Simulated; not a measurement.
# B2C4N2, LDA: a self-consistent calculation at fixed positions

Program: an electronic-structure code (development build), plane waves with its own PAW datasets. The cell is a known structure type with other elements put in, at an estimated volume, with no exact symmetry. It was generated, and needn't be a real material.

## Input

Lengths are in Å, energies in eV and positions fractional. Keys for the starting density, mixing and convergence are left out.

```yaml
crystal:
  lattice:
    - [2.54639922, -0.00035847, -0.00141798]
    - [-0.00070998, 5.04509657, -0.00543856]
    - [-0.00201178, -0.00389745, 3.62062707]
  atoms:
    - { symbol: B, position: [0.489622, 0.001417, 0.102748] }
    - { symbol: B, position: [0.470031, 0.503306, 0.136159] }
    - { symbol: C, position: [0.98614, 0.994869, 0.862277] }
    - { symbol: C, position: [0.991119, 0.485468, 0.866357] }
    - { symbol: C, position: [0.004234, 0.246923, 0.636108] }
    - { symbol: C, position: [0.987389, 0.752441, 0.623813] }
    - { symbol: "N", position: [0.492888, 0.244667, 0.362725] }
    - { symbol: "N", position: [0.505971, 0.760609, 0.378911] }
kpoints:
  mp_grid: { grid: [7, 4, 5], shift: [0.5, 0.5, 0.0] }
magnetization:
  spin_polarized: false
scf:
  occupations: { method: fermi_dirac }
  lower_state_search: "off"
hamiltonian:
  pseudopotentials: { kind: paw }
  xc: lda
basis:
  ecutwfc: 420
```

## Result

- Free energy: -2020.8884 eV per cell, -252.6111 eV per atom (its zero depends on the PAW datasets)
- Energy extrapolated to zero smearing: -2020.8884 eV per cell
- Valence electrons: 32
- k-points at the start of the run: 70
- Spin: not polarised

Electrons near each atom are the smooth valence density's integral over a sphere (radii in Å: B 1.15, C 1.06, N 1.02). The spheres may overlap, only waves up to 11 Å⁻¹ are summed, and the values aren't ionic charges.

| Atom | Electrons |
|---|---|
| B 1 | 4.44 |
| B 2 | 4.25 |
| C 3 | 4.85 |
| C 4 | 4.66 |
| C 5 | 4.53 |
| C 6 | 4.54 |
| N 7 | 5.36 |
| N 8 | 5.42 |

Long-wave Fourier components of the smooth valence density, as the integral over the cell of the density times exp(-iG·r), in electrons:

| h k l | d, Å | Re | Im |
|---|---|---|---|
| 0 1 0 | 5.045 | 0.56 | -0.19 |
| 0 0 1 | 3.621 | -2.33 | 0.31 |
| 0 1 -1 | 2.945 | -0.11 | -0.51 |
| 0 1 1 | 2.938 | -0.14 | -0.36 |
| 1 0 0 | 2.546 | -0.22 | 0.10 |
| 0 2 0 | 2.522 | -2.97 | 0.62 |
| 1 -1 0 | 2.273 | 0.17 | 0.26 |
| 1 1 0 | 2.273 | -0.54 | 0.05 |
| 1 0 -1 | 2.084 | 2.60 | -8.31 |
| 1 0 1 | 2.082 | 1.93 | 8.24 |
| 0 2 -1 | 2.072 | 7.89 | -2.47 |
| 0 2 1 | 2.068 | 7.50 | 2.70 |
| 1 1 -1 | 1.927 | -0.03 | -0.08 |
| 1 -1 -1 | 1.925 | 0.06 | -0.09 |

This state isn't known to be the ground state.
